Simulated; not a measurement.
# DyCl2, PBEsol +U with spin-orbit coupling: a self-consistent calculation at fixed positions

Program: an electronic-structure code (development build), plane waves with its own PAW datasets. The cell is a known structure type with other elements put in, at an estimated volume. It was generated, and needn't be a real material.

## Input

Lengths are in Å, energies in eV and positions fractional. Keys for the starting density, mixing and convergence are left out.

```yaml
crystal:
  lattice:
    - [0.0, 3.36049278, 3.36049278]
    - [3.36049278, 0.0, 3.36049278]
    - [3.36049278, 3.36049278, 0.0]
  atoms:
    - { symbol: Dy, position: [0.0, 0.0, 0.0] }
    - { symbol: Cl, position: [0.25, 0.25, 0.25] }
    - { symbol: Cl, position: [0.75, 0.75, 0.75] }
kpoints:
  mp_grid: { grid: [5, 5, 5], shift: [0.0, 0.0, 0.0] }
magnetization:
  noncollinear: true
  spin_orbit: true
scf:
  occupations: { method: fermi_dirac }
hamiltonian:
  pseudopotentials: { kind: paw_fr }
  xc: pbesol
  hubbard:
    projectors: all-electron-ortho-atomic
    sites: [{ species: Dy, l: f, u: 6.22, j: 0.35 }]
    double_counting: amf
basis:
  ecutwfc: 420
```

## Result

- Free energy: -12642.0741 eV per cell, -4214.0247 eV per atom (its zero depends on the PAW datasets)
- Energy extrapolated to zero smearing: -12642.0736 eV per cell
- Valence electrons: 34
- k-points at the start of the run: 63 (the crystal's symmetry wasn't imposed)
- Spin: spinor wavefunctions, with every site's spin moment under 0.01 μB

Electrons near each atom are the smooth valence density's integral over a sphere (radii in Å: Dy 1.40, Cl 1.28). The spheres may overlap, only waves up to 11 Å⁻¹ are summed, and the values aren't ionic charges.

| Atom | Electrons |
|---|---|
| Dy 1 | 17.88 |
| Cl 2 | 6.26 |
| Cl 3 | 6.26 |

Eigenvalues of the Hubbard occupation matrices (spin and orbital together):

- Dy 1 4f: 0.00 0.00 0.00 0.00 1.00 1.00 1.00 1.00 1.00 1.00 1.00 1.00 1.00 1.00

Long-wave Fourier components of the smooth valence density, as the integral over the cell of the density times exp(-iG·r), in electrons:

| h k l | d, Å | Re | Im |
|---|---|---|---|
| 0 0 1 | 3.880 | 14.8 | 0.00 |
| 0 1 0 | 3.880 | 14.8 | 0.00 |
| 1 0 0 | 3.880 | 14.8 | 0.00 |
| 1 1 1 | 3.880 | 14.8 | 0.00 |
| 0 1 1 | 3.361 | 5.56 | 0.00 |
| 1 0 1 | 3.361 | 5.56 | 0.00 |
| 1 1 0 | 3.361 | 5.56 | 0.00 |
| 0 1 -1 | 2.376 | 15.2 | 0.00 |
| 1 0 -1 | 2.376 | 15.2 | 0.00 |
| 1 1 2 | 2.376 | 15.2 | 0.00 |
| 1 2 1 | 2.376 | 15.2 | 0.00 |
| 1 -1 0 | 2.376 | 15.2 | 0.00 |
| 2 1 1 | 2.376 | 15.2 | 0.00 |
| 0 1 2 | 2.026 | 8.95 | 0.00 |

A later search on this cell and these settings reached a state 841 meV per atom lower, so the state above isn't the ground state. An open f shell has many self-consistent states, and a run often ends in a higher one.
